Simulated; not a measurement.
# Fe2, PBE: a self-consistent calculation at fixed positions

Program: an electronic-structure code (development build), plane waves with its own PAW datasets. The cell is a known structure type with other elements put in, at an estimated volume. It was generated, and needn't be a real material.

## Input

Lengths are in Å, energies in eV and positions fractional. Keys for the starting density, mixing and convergence are left out.

```yaml
crystal:
  lattice:
    - [2.9481491, 0.0, 0.0]
    - [0.0, 2.9481491, 0.0]
    - [0.0, 0.0, 2.9481491]
  atoms:
    - { symbol: Fe, position: [0.0, 0.0, 0.0], spin: 3.1, spin_axis: [0.0, 0.0, 1.0] }
    - { symbol: Fe, position: [0.5, 0.5, 0.5], spin: 3.1, spin_axis: [0.86603, 0.0, -0.5] }
kpoints:
  mp_grid: { grid: [6, 6, 6], shift: [0.5, 0.5, 0.5] }
magnetization:
  noncollinear: true
  spin_orbit: false
scf:
  occupations: { method: gaussian, width: 0.0312 }
hamiltonian:
  pseudopotentials: { kind: paw }
  xc: pbe
basis:
  ecutwfc: 420
```

## Result

The moments were held by a constraint that the input above leaves out: spin_locking {"lock_directions": true}.

- Free energy: -8960.1924 eV per cell, -4480.0962 eV per atom (its zero depends on the PAW datasets)
- Energy extrapolated to zero smearing: -8960.1906 eV per cell
- Valence electrons: 32
- k-points at the start of the run: 10
- Spin: spinor wavefunctions
- Total spin moment of the cell: about (2.0, 0.0, 1.2) μB

Electrons near each atom are the smooth valence density's integral over a sphere (radii in Å: Fe 1.40). The spheres may overlap, only waves up to 11 Å⁻¹ are summed, and the values aren't ionic charges. The spin moments are the program's own, under a smooth weight round each atom that overlaps its neighbours', so an atom can show some of a neighbour's spin and they needn't add up to the total.

| Atom | Electrons | Spin moment (x, y, z), μB |
|---|---|---|
| Fe 1 | 15.72 | 0.02, 0.00, 2.27 |
| Fe 2 | 15.72 | 1.97, 0.00, -1.11 |

Long-wave Fourier components of the smooth valence density, as its integral over the cell times exp(-iG·r), in electrons:

| h k l | d, Å | Re | Im |
|---|---|---|---|
| 0 1 1 | 2.085 | 17.3 | 0.00 |
| 0 1 -1 | 2.085 | 17.3 | 0.00 |
| 1 0 1 | 2.085 | 17.3 | 0.00 |
| 1 0 -1 | 2.085 | 17.3 | 0.00 |
| 1 1 0 | 2.085 | 17.3 | 0.00 |
| 1 -1 0 | 2.085 | 17.3 | 0.00 |
| 0 0 2 | 1.474 | 11.5 | 0.00 |
| 0 2 0 | 1.474 | 11.5 | 0.00 |
| 2 0 0 | 1.474 | 11.5 | 0.00 |
| 1 1 2 | 1.204 | 8.02 | 0.00 |
| 1 1 -2 | 1.204 | 8.02 | 0.00 |
| 1 2 1 | 1.204 | 8.02 | 0.00 |
| 1 2 -1 | 1.204 | 8.02 | 0.00 |
| 1 -2 1 | 1.204 | 8.02 | 0.00 |
